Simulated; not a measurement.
# O2N4H8C2KAsF6, r2SCAN: a self-consistent calculation at fixed positions

Program: an electronic-structure code (development build), plane waves with its own PAW datasets. The cell is a stack of two films. It was generated, and needn't be a real material.

## Input

Lengths are in Å, energies in eV and positions fractional. Keys for the starting density, mixing and convergence are left out.

```yaml
crystal:
  lattice:
    - [5.26191, -0.069239, -0.056953]
    - [-0.257989, -4.637608, 0.036449]
    - [-0.121277, -0.077096, 11.743743]
  atoms:
    - { symbol: O, position: [0.62433, 0.817022, 0.488417] }
    - { symbol: O, position: [0.126465, 0.625881, 0.224264] }
    - { symbol: "N", position: [0.777517, 0.400982, 0.035974] }
    - { symbol: "N", position: [0.279409, 0.055589, 0.149825] }
    - { symbol: "N", position: [0.482425, 0.387645, 0.407543] }
    - { symbol: "N", position: [0.988183, 0.039041, 0.296999] }
    - { symbol: H, position: [0.890201, 0.510544, 0.096085] }
    - { symbol: H, position: [0.388242, 0.936685, 0.090451] }
    - { symbol: H, position: [0.3745, 0.503272, 0.354749] }
    - { symbol: H, position: [0.879912, 0.937747, 0.360297] }
    - { symbol: H, position: [0.775135, 0.18912, 0.040229] }
    - { symbol: H, position: [0.264325, 0.268655, 0.151334] }
    - { symbol: H, position: [0.498766, 0.185498, 0.409454] }
    - { symbol: H, position: [0.987827, 0.251528, 0.302766] }
    - { symbol: C, position: [0.635526, 0.551759, 0.488561] }
    - { symbol: C, position: [0.13449, 0.887324, 0.224447] }
    - { symbol: K, position: [0.018587, 0.165684, 0.909232] }
    - { symbol: As, position: [0.598469, 0.729892, 0.710229] }
    - { symbol: F, position: [0.833078, 0.615293, 0.804785] }
    - { symbol: F, position: [0.47549, 0.923672, 0.816004] }
    - { symbol: F, position: [0.828977, 0.02228, 0.674385] }
    - { symbol: F, position: [0.36847, 0.846329, 0.619444] }
    - { symbol: F, position: [0.70961, 0.55001, 0.598433] }
    - { symbol: F, position: [0.356712, 0.453383, 0.739136] }
kpoints:
  mp_grid: { grid: [4, 4, 2], shift: [0.5, 0.5, 0.5] }
magnetization:
  spin_polarized: false
scf:
  occupations: { method: fermi_dirac, width: 0.0179 }
  lower_state_search: "off"
hamiltonian:
  pseudopotentials: { kind: paw }
  xc: r2scan
basis:
  ecutwfc: 500
```

## Result

- Free energy: -14567.2897 eV per cell, -606.9704 eV per atom (its zero depends on the PAW datasets)
- Energy extrapolated to zero smearing: -14567.2865 eV per cell
- Valence electrons: 114
- k-points at the start of the run: 16
- Spin: not polarised

Electrons near each atom are the smooth valence density's integral over a sphere (radii in Å: O 0.95, N 1.02, H 0.66, C 1.06, K 1.40, As 1.40, F 0.96). The spheres may overlap, only waves up to 11 Å⁻¹ are summed, and the values aren't ionic charges.

| Atom | Electrons |
|---|---|
| O 1 | 6.04 |
| O 2 | 6.07 |
| N 3 | 5.20 |
| N 4 | 5.54 |
| N 5 | 5.53 |
| N 6 | 5.59 |
| H 7 | 0.93 |
| H 8 | 0.82 |
| H 9 | 0.96 |
| H 10 | 0.90 |
| H 11 | 1.06 |
| H 12 | 0.98 |
| H 13 | 1.09 |
| H 14 | 1.00 |
| C 15 | 5.50 |
| C 16 | 5.60 |
| K 17 | 7.94 |
| As 18 | 17.39 |
| F 19 | 6.78 |
| F 20 | 6.82 |
| F 21 | 6.74 |
| F 22 | 6.84 |
| F 23 | 7.07 |
| F 24 | 6.75 |

Long-wave Fourier components of the smooth valence density, as its integral over the cell times exp(-iG·r), in electrons:

| h k l | d, Å | Re | Im |
|---|---|---|---|
| 0 0 1 | 11.741 | -10.6 | 25.4 |
| 0 0 2 | 5.870 | -24.0 | -10.5 |
| 1 0 0 | 5.257 | -13.1 | 13.0 |
| 1 0 -1 | 4.835 | 38.9 | 11.6 |
| 1 0 1 | 4.762 | 0.47 | -29.6 |
| 0 1 0 | 4.640 | 0.31 | 18.8 |
| 0 1 1 | 4.336 | -12.7 | -18.9 |
| 0 1 -1 | 4.295 | 20.0 | -12.2 |
| 1 0 -2 | 3.957 | -2.56 | 2.47 |
| 0 0 3 | 3.914 | 2.14 | -6.51 |
| 1 0 2 | 3.877 | -0.46 | 17.0 |
| 0 1 2 | 3.666 | 8.32 | -14.7 |
| 0 1 -2 | 3.616 | -16.1 | -14.9 |
| 1 -1 0 | 3.554 | 13.9 | 7.27 |

This state isn't known to be the ground state.
